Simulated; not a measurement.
# F6CsBr, r2SCAN: a self-consistent calculation at fixed positions

Program: an electronic-structure code (development build), plane waves with its own PAW datasets. The cell is strained, with displaced atoms. It was generated, and needn't be a real material.

## Input

Lengths are in Å, energies in eV and positions fractional. Keys for the starting density, mixing and convergence are left out.

```yaml
crystal:
  lattice:
    - [5.098387, 0.160151, 0.037594]
    - [-0.418118, 4.96538, -0.066299]
    - [-0.560508, -0.715941, 5.178739]
  atoms:
    - { symbol: F, position: [0.055783, 0.779241, 0.708824] }
    - { symbol: F, position: [0.70292, 0.062387, 0.79378] }
    - { symbol: F, position: [0.812623, 0.687682, 0.068138] }
    - { symbol: F, position: [0.925017, 0.158028, 0.296306] }
    - { symbol: F, position: [0.298432, 0.928277, 0.210042] }
    - { symbol: F, position: [0.192666, 0.280421, 0.921049] }
    - { symbol: Cs, position: [0.480878, 0.494562, 0.497522] }
    - { symbol: Br, position: [0.991472, 0.996795, 0.017681] }
kpoints:
  mp_grid: { grid: [4, 4, 4], shift: [0.0, 0.5, 0.5] }
magnetization:
  spin_polarized: false
scf:
  occupations: { method: fermi_dirac }
  lower_state_search: "off"
hamiltonian:
  pseudopotentials: { kind: paw }
  xc: r2scan
basis:
  ecutwfc: 500
```

## Result

- Free energy: -13331.6207 eV per cell, -1666.4526 eV per atom (its zero depends on the PAW datasets)
- Energy extrapolated to zero smearing: -13331.6207 eV per cell
- Valence electrons: 58
- k-points at the start of the run: 32
- Spin: not polarised

Electrons near each atom are the smooth valence density's integral over a sphere (radii in Å: F 0.96, Cs 1.40, Br 1.40). The spheres may overlap, only waves up to 11 Å⁻¹ are summed, and the values aren't ionic charges.

| Atom | Electrons |
|---|---|
| F 1 | 6.73 |
| F 2 | 6.72 |
| F 3 | 6.73 |
| F 4 | 6.84 |
| F 5 | 6.73 |
| F 6 | 6.72 |
| Cs 7 | 6.70 |
| Br 8 | 8.18 |

Long-wave Fourier components of the smooth valence density, as its integral over the cell times exp(-iG·r), in electrons:

| h k l | d, Å | Re | Im |
|---|---|---|---|
| 0 0 1 | 5.173 | 10.1 | -0.02 |
| 1 0 0 | 5.062 | 11.4 | 0.10 |
| 0 1 0 | 4.923 | 11.4 | 0.90 |
| 0 1 -1 | 3.859 | 7.07 | 1.83 |
| 1 0 -1 | 3.840 | 9.38 | 0.42 |
| 1 -1 0 | 3.656 | 8.42 | -0.43 |
| 1 0 1 | 3.431 | 5.25 | 0.86 |
| 1 1 0 | 3.415 | 4.45 | 2.03 |
| 0 1 1 | 3.331 | 4.41 | -1.72 |
| 1 1 -1 | 3.115 | 5.06 | 1.29 |
| 1 -1 1 | 3.025 | 4.62 | -2.02 |
| 1 -1 -1 | 2.948 | 5.54 | -0.29 |
| 1 1 1 | 2.643 | -26.9 | -3.65 |
| 0 0 2 | 2.587 | -7.42 | 0.60 |

This state isn't known to be the ground state.
